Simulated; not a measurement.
# SO2C3H8, r2SCAN: a self-consistent calculation at fixed positions

Program: an electronic-structure code (development build), plane waves with its own PAW datasets. The system is an isolated atom, molecule or cluster in a periodic box.

## Input

Lengths are in Å, energies in eV and positions fractional. Keys for the starting density, mixing and convergence are left out.

```yaml
crystal:
  lattice:
    - [12.453975, 0.0, 0.0]
    - [0.0, 16.481682, 0.0]
    - [0.0, 0.0, 12.422077]
  atoms:
    - { symbol: S, position: [0.544240251, 0.622896489, 0.598720097] }
    - { symbol: O, position: [0.484592475, 0.528017944, 0.613269788] }
    - { symbol: C, position: [0.530391114, 0.478685989, 0.534211488] }
    - { symbol: O, position: [0.48297464, 0.400659342, 0.544852435] }
    - { symbol: C, position: [0.528947554, 0.34930167, 0.462361848] }
    - { symbol: C, position: [0.434715375, 0.67137882, 0.525579181] }
    - { symbol: H, position: [0.614260332, 0.472538451, 0.5453925] }
    - { symbol: H, position: [0.514568984, 0.50046823, 0.458401359] }
    - { symbol: H, position: [0.495101892, 0.29147464, 0.46614537] }
    - { symbol: H, position: [0.517713004, 0.377220857, 0.386730212] }
    - { symbol: H, position: [0.613032722, 0.344177081, 0.478304246] }
    - { symbol: H, position: [0.387972572, 0.70852536, 0.577232401] }
    - { symbol: H, position: [0.470025728, 0.706107297, 0.462650021] }
    - { symbol: H, position: [0.385739668, 0.625798778, 0.492793937] }
kpoints:
  mp_grid: { grid: [1, 1, 1], shift: [0.0, 0.0, 0.0] }
magnetization:
  spin_polarized: false
scf:
  occupations: { method: fixed }
  lower_state_search: "off"
hamiltonian:
  pseudopotentials: { kind: paw }
  xc: r2scan
basis:
  ecutwfc: 500
```

## Result

- Free energy: -2923.5007 eV per cell, -208.8215 eV per atom (its zero depends on the PAW datasets)
- Valence electrons: 38
- k-points at the start of the run: 1
- Spin: not polarised

Electrons near each atom are the smooth valence density's integral over a sphere (radii in Å: S 1.32, O 0.95, C 1.06, H 0.66). The spheres may overlap, only waves up to 11 Å⁻¹ are summed, and the values aren't ionic charges.

| Atom | Electrons |
|---|---|
| S 1 | 5.70 |
| O 2 | 5.87 |
| C 3 | 5.10 |
| O 4 | 5.96 |
| C 5 | 4.82 |
| C 6 | 4.61 |
| H 7 | 0.95 |
| H 8 | 0.99 |
| H 9 | 0.94 |
| H 10 | 0.94 |
| H 11 | 0.92 |
| H 12 | 0.92 |
| H 13 | 0.91 |
| H 14 | 0.92 |

Long-wave Fourier components of the smooth valence density, as its integral over the cell times exp(-iG·r), in electrons:

| h k l | d, Å | Re | Im |
|---|---|---|---|
| 0 1 0 | 16.482 | -27.6 | 1.33 |
| 1 0 0 | 12.454 | -35.2 | 0.20 |
| 0 0 1 | 12.422 | -33.3 | 8.78 |
| 1 1 0 | 9.936 | 28.2 | -1.51 |
| 1 -1 0 | 9.936 | 23.3 | -0.17 |
| 0 1 1 | 9.920 | 20.0 | -8.02 |
| 0 1 -1 | 9.920 | 27.9 | 7.12 |
| 1 0 1 | 8.795 | 31.0 | -8.23 |
| 1 0 -1 | 8.795 | 30.6 | 8.15 |
| 0 2 0 | 8.241 | 6.86 | 0.23 |
| 1 1 1 | 7.759 | -21.2 | 7.34 |
| 1 1 -1 | 7.759 | -28.4 | -6.11 |
| 1 -1 1 | 7.759 | -23.4 | 8.37 |
| 1 -1 -1 | 7.759 | -16.3 | -6.76 |

This state isn't known to be the ground state.
